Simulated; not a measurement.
# CdNi3N, a composed functional: a self-consistent calculation at fixed positions

Program: an electronic-structure code (development build), plane waves with its own PAW datasets. The cell matches entry 1563188 of the Crystallography Open Database, at 1.044 times its volume per atom.

## Input

Lengths are in Å, energies in eV and positions fractional. Keys for the starting density, mixing and convergence are left out.

```yaml
crystal:
  lattice:
    - [3.904233, 0.0, 0.0]
    - [0.0, 3.904233, 0.0]
    - [0.0, 0.0, 3.904233]
  atoms:
    - { symbol: Cd, position: [0.0, 0.0, 0.0] }
    - { symbol: Ni, position: [0.0, 0.5, 0.5] }
    - { symbol: Ni, position: [0.5, 0.0, 0.5] }
    - { symbol: Ni, position: [0.5, 0.5, 0.0] }
    - { symbol: "N", position: [0.5, 0.5, 0.5] }
kpoints:
  mp_grid: { grid: [5, 5, 5], shift: [0.5, 0.5, 0.5] }
magnetization:
  spin_polarized: false
scf:
  occupations: { method: fermi_dirac }
  lower_state_search: "off"
hamiltonian:
  pseudopotentials: { kind: paw }
  xc: { exchange: { rpw86: 0.6, pbe: 0.4 }, correlation: pbesol }
basis:
  ecutwfc: 420
```

## Result

- Free energy: -26263.3761 eV per cell, -5252.6752 eV per atom (its zero depends on the PAW datasets)
- Energy extrapolated to zero smearing: -26263.3108 eV per cell
- Valence electrons: 79
- k-points at the start of the run: 10
- Spin: not polarised

Electrons near each atom are the smooth valence density's integral over a sphere (radii in Å: Cd 1.40, Ni 1.38, N 1.02). The spheres may overlap, only waves up to 11 Å⁻¹ are summed, and the values aren't ionic charges.

| Atom | Electrons |
|---|---|
| Cd 1 | 18.90 |
| Ni 2 | 17.95 |
| Ni 3 | 17.95 |
| Ni 4 | 17.95 |
| N 5 | 4.99 |

Long-wave Fourier components of the smooth valence density, as its integral over the cell times exp(-iG·r), in electrons:

| h k l | d, Å | Re | Im |
|---|---|---|---|
| 0 0 1 | 3.904 | -3.41 | 0.00 |
| 0 1 0 | 3.904 | -3.41 | 0.00 |
| 1 0 0 | 3.904 | -3.41 | 0.00 |
| 0 1 1 | 2.761 | 2.66 | 0.00 |
| 0 1 -1 | 2.761 | 2.66 | 0.00 |
| 1 0 1 | 2.761 | 2.66 | 0.00 |
| 1 0 -1 | 2.761 | 2.66 | 0.00 |
| 1 1 0 | 2.761 | 2.66 | 0.00 |
| 1 -1 0 | 2.761 | 2.66 | 0.00 |
| 1 1 1 | 2.254 | 42.6 | 0.00 |
| 1 1 -1 | 2.254 | 42.6 | 0.00 |
| 1 -1 1 | 2.254 | 42.6 | 0.00 |
| 1 -1 -1 | 2.254 | 42.6 | 0.00 |
| 0 0 2 | 1.952 | 41.8 | 0.00 |

This state isn't known to be the ground state.
